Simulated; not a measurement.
# In8La4, a composed functional: a self-consistent calculation at fixed positions

Program: an electronic-structure code (development build), plane waves with its own PAW datasets. The cell is a known structure type with other elements put in, then strained and with its atoms displaced. It was generated, and needn't be a real material.

## Input

Lengths are in Å, energies in eV and positions fractional. Keys for the starting density, mixing and convergence are left out.

```yaml
crystal:
  lattice:
    - [6.488236, -0.102492, -0.052639]
    - [-3.332879, 5.556286, -0.098935]
    - [-0.086168, -0.236754, 10.448826]
  atoms:
    - { symbol: In, position: [0.844781, 0.681557, 0.251151] }
    - { symbol: In, position: [0.169764, 0.837672, 0.753838] }
    - { symbol: In, position: [0.334, 0.165713, 0.246273] }
    - { symbol: In, position: [0.156186, 0.31755, 0.743483] }
    - { symbol: In, position: [0.839751, 0.159901, 0.247467] }
    - { symbol: In, position: [0.664145, 0.841648, 0.748602] }
    - { symbol: La, position: [0.342834, 0.662133, 0.069003] }
    - { symbol: La, position: [0.660809, 0.331812, 0.562347] }
    - { symbol: La, position: [0.343733, 0.679939, 0.439404] }
    - { symbol: La, position: [0.650554, 0.323778, 0.942563] }
    - { symbol: In, position: [0.98597, 0.995537, 0.992665] }
    - { symbol: In, position: [0.009717, 0.997741, 0.502492] }
kpoints:
  mp_grid: { grid: [3, 4, 2], shift: [0.0, 0.5, 0.5] }
magnetization:
  spin_polarized: false
scf:
  occupations: { method: fermi_dirac }
  lower_state_search: "off"
hamiltonian:
  pseudopotentials: { kind: paw }
  xc: { exchange: { slater: 0.34, pbe: 0.66 }, correlation: lda }
basis:
  ecutwfc: 420
```

## Result

- Free energy: -69633.6878 eV per cell, -5802.8073 eV per atom (its zero depends on the PAW datasets)
- Energy extrapolated to zero smearing: -69633.5183 eV per cell
- Valence electrons: 148
- k-points at the start of the run: 12
- Spin: not polarised

Electrons near each atom are the smooth valence density's integral over a sphere (radii in Å: In 1.40, La 1.40). The spheres may overlap, only waves up to 11 Å⁻¹ are summed, and the values aren't ionic charges.

| Atom | Electrons |
|---|---|
| In 1 | 11.46 |
| In 2 | 11.46 |
| In 3 | 11.45 |
| In 4 | 11.46 |
| In 5 | 11.45 |
| In 6 | 11.46 |
| La 7 | 8.17 |
| La 8 | 8.16 |
| La 9 | 8.17 |
| La 10 | 8.16 |
| In 11 | 11.47 |
| In 12 | 11.47 |

Long-wave Fourier components of the smooth valence density, as its integral over the cell times exp(-iG·r), in electrons:

| h k l | d, Å | Re | Im |
|---|---|---|---|
| 0 0 1 | 10.440 | -0.03 | 0.18 |
| 1 -1 0 | 5.667 | 18.6 | 0.42 |
| 1 0 0 | 5.508 | 16.4 | -0.20 |
| 0 1 0 | 5.499 | 20.9 | 0.18 |
| 0 0 2 | 5.220 | -21.3 | -1.48 |
| 1 -1 1 | 4.998 | -7.60 | 0.52 |
| 1 -1 -1 | 4.963 | 8.35 | 1.15 |
| 0 1 -1 | 4.960 | 6.99 | -1.69 |
| 1 0 -1 | 4.949 | -8.58 | 1.26 |
| 1 0 1 | 4.798 | 7.63 | 1.53 |
| 0 1 1 | 4.776 | -6.67 | 0.73 |
| 0 1 -2 | 3.875 | 0.76 | -1.44 |
| 1 0 -2 | 3.862 | -0.42 | 0.23 |
| 1 -1 2 | 3.855 | 2.65 | -1.28 |

This state isn't known to be the ground state.
